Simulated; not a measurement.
# VN2Be2, HSE06: a self-consistent calculation at fixed positions

Program: an electronic-structure code (development build), plane waves with its own PAW datasets. The cell is a known structure type with other elements put in, at an estimated volume. It was generated, and needn't be a real material.

## Input

Lengths are in Å, energies in eV and positions fractional. Keys for the starting density, mixing and convergence are left out.

```yaml
crystal:
  lattice:
    - [1.45768729, 2.52478446, 0.0]
    - [-1.45768729, 2.52478446, 0.0]
    - [0.0, 0.0, 5.01926311]
  atoms:
    - { symbol: V, position: [0.0, 0.0, 0.0], spin: 2.0 }
    - { symbol: "N", position: [0.33333, 0.33334, 0.2759] }
    - { symbol: "N", position: [0.66667, 0.66666, 0.7241] }
    - { symbol: Be, position: [0.33333, 0.33334, 0.622] }
    - { symbol: Be, position: [0.66667, 0.66666, 0.378] }
kpoints:
  mp_grid: { grid: [7, 7, 4], shift: [0, 0, 0] }
magnetization:
  spin_polarized: true
scf:
  occupations: { method: fermi_dirac }
hamiltonian:
  pseudopotentials: { kind: paw }
  xc: hse06
basis:
  ecutwfc: 420
```

## Result

- Free energy: -3869.3753 eV per cell, -773.8751 eV per atom (its zero depends on the PAW datasets)
- Energy extrapolated to zero smearing: -3869.3738 eV per cell
- Valence electrons: 27
- k-points at the start of the run: 28
- Spin: collinear
- Total spin moment of the cell: about 3.0 μB

Electrons near each atom are the smooth valence density's integral over a sphere (radii in Å: V 1.40, N 1.02, Be 1.31). The spheres may overlap, only waves up to 11 Å⁻¹ are summed, and the values aren't ionic charges. The spin moments are the program's own, from other spheres that don't overlap.

| Atom | Electrons | Spin moment, μB |
|---|---|---|
| V 1 | 12.70 | 2.21 |
| N 2 | 5.22 | 0.05 |
| N 3 | 5.22 | 0.05 |
| Be 4 | 3.85 | 0.00 |
| Be 5 | 3.85 | 0.00 |

Long-wave Fourier components of the smooth valence density, as its integral over the cell times exp(-iG·r), in electrons:

| h k l | d, Å | Re | Im |
|---|---|---|---|
| 0 0 1 | 5.019 | 7.59 | 0.00 |
| 1 1 0 | 2.525 | 4.01 | 0.00 |
| 0 1 0 | 2.525 | 4.01 | 0.00 |
| 1 0 0 | 2.525 | 4.01 | 0.00 |
| 0 0 2 | 2.510 | 1.77 | 0.00 |
| 1 1 1 | 2.256 | 11.4 | 0.00 |
| 1 1 -1 | 2.256 | 3.11 | 0.00 |
| 0 1 1 | 2.256 | 3.11 | 0.00 |
| 0 1 -1 | 2.256 | 11.4 | 0.00 |
| 1 0 1 | 2.256 | 3.11 | 0.00 |
| 1 0 -1 | 2.256 | 11.4 | 0.00 |
| 0 1 2 | 1.780 | 7.50 | 0.00 |
| 0 1 -2 | 1.780 | 5.61 | 0.00 |
| 1 0 2 | 1.780 | 7.50 | 0.00 |

This state isn't known to be the ground state. A hybrid can settle in a wrong state on a partly filled d or f shell, so these values are doubtful.
